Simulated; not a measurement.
# CdI2, LDA: a self-consistent calculation at fixed positions

Program: an electronic-structure code (development build), plane waves with its own PAW datasets. The cell matches entry 1539851 of the Crystallography Open Database, at 1.015 times its volume per atom.

## Input

Lengths are in Å, energies in eV and positions fractional. Keys for the starting density, mixing and convergence are left out.

```yaml
crystal:
  lattice:
    - [4.26495275, 0.0, 0.0]
    - [-2.13247637, 3.6935556, 0.0]
    - [0.0, 0.0, 6.89286307]
  atoms:
    - { symbol: Cd, position: [0.0, 0.0, 0.0] }
    - { symbol: I, position: [0.3333, 0.6667, 0.2492] }
    - { symbol: I, position: [0.6667, 0.3333, 0.7508] }
kpoints:
  mp_grid: { grid: [5, 5, 3], shift: [0.0, 0.0, 0.5] }
magnetization:
  spin_polarized: false
scf:
  occupations: { method: gaussian, width: 0.0804 }
  lower_state_search: "off"
hamiltonian:
  pseudopotentials: { kind: paw }
  xc: lda
basis:
  ecutwfc: 420
```

## Result

- Free energy: -22831.1604 eV per cell, -7610.3868 eV per atom (its zero depends on the PAW datasets)
- Energy extrapolated to zero smearing: -22831.1604 eV per cell
- Valence electrons: 54
- k-points at the start of the run: 24
- Spin: not polarised

Electrons near each atom are the smooth valence density's integral over a sphere (radii in Å: Cd 1.40, I 1.40). The spheres may overlap, only waves up to 11 Å⁻¹ are summed, and the values aren't ionic charges.

| Atom | Electrons |
|---|---|
| Cd 1 | 18.59 |
| I 2 | 15.06 |
| I 3 | 15.06 |

Long-wave Fourier components of the smooth valence density, as its integral over the cell times exp(-iG·r), in electrons:

| h k l | d, Å | Re | Im |
|---|---|---|---|
| 0 0 1 | 6.893 | 18.4 | 0.00 |
| 1 -1 0 | 3.694 | 3.26 | 0.00 |
| 1 0 0 | 3.694 | 3.27 | 0.00 |
| 0 1 0 | 3.694 | 3.27 | 0.00 |
| 0 0 2 | 3.446 | -7.95 | 0.00 |
| 1 -1 1 | 3.256 | 32.7 | 0.00 |
| 1 -1 -1 | 3.256 | -4.69 | 0.00 |
| 1 0 1 | 3.256 | -4.70 | 0.00 |
| 1 0 -1 | 3.256 | 32.7 | 0.00 |
| 0 1 1 | 3.256 | 32.7 | 0.00 |
| 0 1 -1 | 3.256 | -4.70 | 0.00 |
| 1 -1 2 | 2.520 | 20.5 | 0.00 |
| 1 -1 -2 | 2.520 | 20.1 | 0.00 |
| 0 1 2 | 2.520 | 20.5 | 0.00 |

This state isn't known to be the ground state.
